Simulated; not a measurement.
# SrFeO2, B3LYP: a self-consistent calculation at fixed positions

Program: an electronic-structure code (development build), plane waves with its own PAW datasets. The cell matches entry 4124111 of the Crystallography Open Database, at 1.032 times its volume per atom.

## Input

Lengths are in Å, energies in eV and positions fractional. Keys for the starting density, mixing and convergence are left out.

```yaml
crystal:
  lattice:
    - [4.032834, 0.0, 0.0]
    - [0.0, 4.032834, 0.0]
    - [0.0, 0.0, 3.511171]
  atoms:
    - { symbol: Sr, position: [0.5, 0.5, 0.5] }
    - { symbol: Fe, position: [0.0, 0.0, 0.0], spin: 4.0 }
    - { symbol: O, position: [0.5, 0.0, 0.0] }
    - { symbol: O, position: [0.0, 0.5, 0.0] }
kpoints:
  mp_grid: { grid: [3, 3, 3], shift: [0, 0, 0] }
magnetization:
  spin_polarized: true
scf:
  occupations: { method: fermi_dirac, width: 0.0135 }
hamiltonian:
  pseudopotentials: { kind: paw }
  xc: b3lyp
basis:
  ecutwfc: 420
```

## Result

The hybrid ran on the mesh above. Its free energy and density were then corrected to a 5×5×5 mesh, by adding the change that a BLYP run showed between the two meshes.

- Free energy: -9184.7900 eV per cell, -2296.1975 eV per atom (its zero depends on the PAW datasets)
- Valence electrons: 38
- k-points at the start of the run: 6
- Spin: collinear
- Total spin moment of the cell: about 4.2 μB

Electrons near each atom are the smooth valence density's integral over a sphere (radii in Å: Sr 1.40, Fe 1.40, O 0.95). The spheres may overlap, only waves up to 11 Å⁻¹ are summed, and the values aren't ionic charges. The spin moments are the program's own, from other spheres that don't overlap.

| Atom | Electrons | Spin moment, μB |
|---|---|---|
| Sr 1 | 8.08 | -0.01 |
| Fe 2 | 15.58 | 3.42 |
| O 3 | 5.73 | 0.17 |
| O 4 | 5.73 | 0.17 |

Long-wave Fourier components of the smooth valence density, as its integral over the cell times exp(-iG·r), in electrons:

| h k l | d, Å | Re | Im |
|---|---|---|---|
| 0 1 0 | 4.033 | 6.63 | 0.00 |
| 1 0 0 | 4.033 | 6.63 | 0.00 |
| 0 0 1 | 3.511 | 16.7 | 0.00 |
| 1 1 0 | 2.852 | 6.49 | 0.00 |
| 1 -1 0 | 2.852 | 6.49 | 0.00 |
| 0 1 1 | 2.648 | 14.4 | 0.00 |
| 0 1 -1 | 2.648 | 14.4 | 0.00 |
| 1 0 1 | 2.648 | 14.4 | 0.00 |
| 1 0 -1 | 2.648 | 14.4 | 0.00 |
| 1 1 1 | 2.214 | -0.67 | 0.00 |
| 1 1 -1 | 2.214 | -0.67 | 0.00 |
| 1 -1 1 | 2.214 | -0.67 | 0.00 |
| 1 -1 -1 | 2.214 | -0.67 | 0.00 |
| 0 2 0 | 2.016 | 17.1 | 0.00 |

This state isn't known to be the ground state. A hybrid can settle in a wrong state on a partly filled d or f shell, so these values are doubtful.
